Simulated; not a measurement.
# Ba3Ir3O9, PBE +U: a self-consistent calculation at fixed positions

Program: an electronic-structure code (development build), plane waves with its own PAW datasets. The cell is a known structure type with other elements put in, then strained and with its atoms displaced. It was generated, and needn't be a real material.

## Input

Lengths are in Å, energies in eV and positions fractional. Keys for the starting density, mixing and convergence are left out.

```yaml
crystal:
  lattice:
    - [2.857507, 4.935761, 0.047022]
    - [-2.922336, 4.97319, -0.071971]
    - [0.170614, -3.321021, 7.087978]
  atoms:
    - { symbol: Ba, position: [0.950042, 0.016254, 0.991862] }
    - { symbol: Ir, position: [0.5302, 0.508231, 0.511588] }
    - { symbol: Ba, position: [0.245328, 0.195196, 0.670787] }
    - { symbol: Ba, position: [0.787419, 0.762308, 0.343514] }
    - { symbol: O, position: [0.502242, 0.476647, 0.000433] }
    - { symbol: O, position: [0.025864, 0.509557, 0.034069] }
    - { symbol: O, position: [0.519474, 0.995477, 0.00039] }
    - { symbol: Ir, position: [0.372637, 0.359394, 0.094594] }
    - { symbol: Ir, position: [0.629489, 0.637362, 0.906124] }
    - { symbol: O, position: [0.70276, 0.197696, 0.667074] }
    - { symbol: O, position: [0.739849, 0.710473, 0.681543] }
    - { symbol: O, position: [0.191255, 0.775351, 0.669816] }
    - { symbol: O, position: [0.24369, 0.791229, 0.320056] }
    - { symbol: O, position: [0.799665, 0.255704, 0.331949] }
    - { symbol: O, position: [0.27126, 0.26478, 0.324749] }
kpoints:
  mp_grid: { grid: [4, 4, 3], shift: [0.5, 0.5, 0.0] }
magnetization:
  spin_polarized: false
scf:
  occupations: { method: fermi_dirac }
  lower_state_search: "off"
hamiltonian:
  pseudopotentials: { kind: paw }
  xc: pbe
  hubbard:
    projectors: all-electron-ortho-atomic
    sites: [{ species: Ir, l: d, u_eff: 1.33 }]
basis:
  ecutwfc: 420
```

## Result

- Free energy: -58749.9169 eV per cell, -3916.6611 eV per atom (its zero depends on the PAW datasets)
- Energy extrapolated to zero smearing: -58749.7593 eV per cell
- Valence electrons: 135
- k-points at the start of the run: 24
- Spin: not polarised

Electrons near each atom are the smooth valence density's integral over a sphere (radii in Å: Ba 1.40, Ir 1.40, O 0.95). The spheres may overlap, only waves up to 11 Å⁻¹ are summed, and the values aren't ionic charges.

| Atom | Electrons |
|---|---|
| Ba 1 | 7.47 |
| Ir 2 | 16.11 |
| Ba 3 | 7.45 |
| Ba 4 | 7.43 |
| O 5 | 6.08 |
| O 6 | 5.96 |
| O 7 | 6.06 |
| Ir 8 | 17.76 |
| Ir 9 | 16.71 |
| O 10 | 5.54 |
| O 11 | 5.66 |
| O 12 | 5.52 |
| O 13 | 5.51 |
| O 14 | 5.56 |
| O 15 | 5.51 |

Eigenvalues of the Hubbard occupation matrices (for one spin):

- Ir 2 5d: 0.46 0.47 0.85 0.90 0.95
- Ir 8 5d: 0.50 0.52 0.80 0.84 0.89
- Ir 9 5d: 0.49 0.53 0.85 0.89 0.93

Long-wave Fourier components of the smooth valence density, as its integral over the cell times exp(-iG·r), in electrons:

| h k l | d, Å | Re | Im |
|---|---|---|---|
| 0 0 1 | 7.075 | 10.6 | 0.46 |
| 1 0 0 | 4.868 | -28.3 | 4.20 |
| 0 1 0 | 4.842 | -25.1 | -0.17 |
| 1 1 -1 | 4.829 | -28.4 | 4.63 |
| 0 1 -1 | 4.605 | 8.60 | -3.86 |
| 1 1 0 | 4.481 | 8.76 | 0.91 |
| 1 0 -1 | 4.439 | 7.52 | 2.49 |
| 1 0 1 | 3.686 | -14.7 | -4.31 |
| 1 1 -2 | 3.630 | -11.8 | 0.29 |
| 0 1 1 | 3.578 | -13.7 | 0.52 |
| 0 0 2 | 3.538 | 16.9 | -2.90 |
| 0 1 -2 | 3.304 | -3.74 | -2.75 |
| 1 1 1 | 3.216 | -2.42 | 6.04 |
| 1 0 -2 | 3.174 | -4.47 | 2.68 |

This state isn't known to be the ground state.
